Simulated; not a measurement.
# WO4, r2SCAN: a self-consistent calculation at fixed positions

Program: an electronic-structure code (development build), plane waves with its own PAW datasets. The system is an isolated atom, molecule or cluster in a periodic box.

## Input

Lengths are in Å, energies in eV and positions fractional. Keys for the starting density, mixing and convergence are left out.

```yaml
crystal:
  lattice:
    - [11.817357, 0.0, 0.0]
    - [0.0, 11.817357, 0.0]
    - [0.0, 0.0, 11.817357]
  atoms:
    - { symbol: W, position: [0.5, 0.5, 0.5] }
    - { symbol: O, position: [0.59762134, 0.59762134, 0.59762134] }
    - { symbol: O, position: [0.59762134, 0.40237866, 0.40237866] }
    - { symbol: O, position: [0.40237866, 0.59762134, 0.40237866] }
    - { symbol: O, position: [0.40237866, 0.40237866, 0.59762134] }
kpoints:
  mp_grid: { grid: [1, 1, 1], shift: [0.0, 0.0, 0.0] }
magnetization:
  spin_polarized: false
scf:
  occupations: { method: gaussian, width: 0.0126 }
  lower_state_search: "off"
hamiltonian:
  pseudopotentials: { kind: paw }
  xc: r2scan
basis:
  ecutwfc: 500
```

## Result

- Free energy: -12661.4341 eV per cell, -2532.2868 eV per atom (its zero depends on the PAW datasets)
- Energy extrapolated to zero smearing: -12661.4243 eV per cell
- Valence electrons: 38
- k-points at the start of the run: 1
- Spin: not polarised

Electrons near each atom are the smooth valence density's integral over a sphere (radii in Å: W 1.40, O 0.95). The spheres may overlap, only waves up to 11 Å⁻¹ are summed, and the values aren't ionic charges.

| Atom | Electrons |
|---|---|
| W 1 | 12.32 |
| O 2 | 5.38 |
| O 3 | 5.38 |
| O 4 | 5.38 |
| O 5 | 5.38 |

Long-wave Fourier components of the smooth valence density, as its integral over the cell times exp(-iG·r), in electrons:

| h k l | d, Å | Re | Im |
|---|---|---|---|
| 0 0 1 | 11.817 | -32.4 | 0.00 |
| 0 1 0 | 11.817 | -32.4 | 0.00 |
| 1 0 0 | 11.817 | -32.4 | 0.00 |
| 0 1 1 | 8.356 | 27.8 | 0.00 |
| 0 1 -1 | 8.356 | 27.8 | 0.00 |
| 1 0 1 | 8.356 | 27.8 | 0.00 |
| 1 0 -1 | 8.356 | 27.8 | 0.00 |
| 1 1 0 | 8.356 | 27.8 | 0.00 |
| 1 -1 0 | 8.356 | 27.8 | 0.00 |
| 1 1 1 | 6.823 | -24.1 | -4.45 |
| 1 1 -1 | 6.823 | -24.1 | 4.45 |
| 1 -1 1 | 6.823 | -24.1 | 4.45 |
| 1 -1 -1 | 6.823 | -24.1 | -4.45 |
| 0 0 2 | 5.909 | 18.6 | 0.00 |

This state isn't known to be the ground state.
